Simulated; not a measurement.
# Cs4Bi4, r2SCAN: a self-consistent calculation at fixed positions

Program: an electronic-structure code (development build), plane waves with its own PAW datasets. The cell is a known structure type with other elements put in, then strained and with its atoms displaced. It was generated, and needn't be a real material.

## Input

Lengths are in Å, energies in eV and positions fractional. Keys for the starting density, mixing and convergence are left out.

```yaml
crystal:
  lattice:
    - [6.42132, 0.048071, 0.016543]
    - [0.039194, 5.278031, 0.060105]
    - [0.025079, 0.111757, 9.663345]
  atoms:
    - { symbol: Cs, position: [0.273274, 0.507894, 0.207824] }
    - { symbol: Cs, position: [0.779477, 0.462081, 0.827703] }
    - { symbol: Bi, position: [0.235231, 0.979981, 0.402367] }
    - { symbol: Bi, position: [0.761688, 0.970469, 0.591243] }
    - { symbol: Cs, position: [0.224215, 0.986675, 0.759154] }
    - { symbol: Cs, position: [0.769448, 0.992446, 0.215303] }
    - { symbol: Bi, position: [0.998592, 0.475391, 0.502672] }
    - { symbol: Bi, position: [0.501421, 0.500041, 0.488394] }
kpoints:
  mp_grid: { grid: [3, 4, 2], shift: [0.5, 0.5, 0.0] }
magnetization:
  spin_polarized: false
scf:
  occupations: { method: methfessel_paxton, width: 0.1992 }
  lower_state_search: "off"
hamiltonian:
  pseudopotentials: { kind: paw }
  xc: r2scan
basis:
  ecutwfc: 500
```

## Result

- Free energy: -72387.2002 eV per cell, -9048.4000 eV per atom (its zero depends on the PAW datasets)
- Energy extrapolated to zero smearing: -72387.1998 eV per cell
- Valence electrons: 96
- k-points at the start of the run: 12
- Spin: not polarised

Electrons near each atom are the smooth valence density's integral over a sphere (radii in Å: Cs 1.40, Bi 1.40). The spheres may overlap, only waves up to 11 Å⁻¹ are summed, and the values aren't ionic charges.

| Atom | Electrons |
|---|---|
| Cs 1 | 6.80 |
| Cs 2 | 6.73 |
| Bi 3 | 13.02 |
| Bi 4 | 12.97 |
| Cs 5 | 6.72 |
| Cs 6 | 6.70 |
| Bi 7 | 12.95 |
| Bi 8 | 12.92 |

Long-wave Fourier components of the smooth valence density, as its integral over the cell times exp(-iG·r), in electrons:

| h k l | d, Å | Re | Im |
|---|---|---|---|
| 0 0 1 | 9.661 | -43.5 | -1.73 |
| 1 0 0 | 6.421 | 4.30 | 0.18 |
| 1 0 1 | 5.360 | -14.0 | 4.68 |
| 1 0 -1 | 5.335 | 11.6 | -1.34 |
| 0 1 0 | 5.277 | 0.20 | 1.56 |
| 0 0 2 | 4.831 | 12.4 | 1.70 |
| 0 1 1 | 4.676 | 2.40 | -0.70 |
| 0 1 -1 | 4.587 | 0.62 | -2.50 |
| 1 1 0 | 4.107 | 3.91 | -1.55 |
| 1 -1 0 | 4.047 | 2.09 | 1.41 |
| 1 0 2 | 3.869 | 14.3 | 1.96 |
| 1 0 -2 | 3.851 | -15.1 | 3.31 |
| 1 1 1 | 3.808 | 5.07 | -1.51 |
| 1 -1 -1 | 3.752 | -7.55 | 0.32 |

This state isn't known to be the ground state.
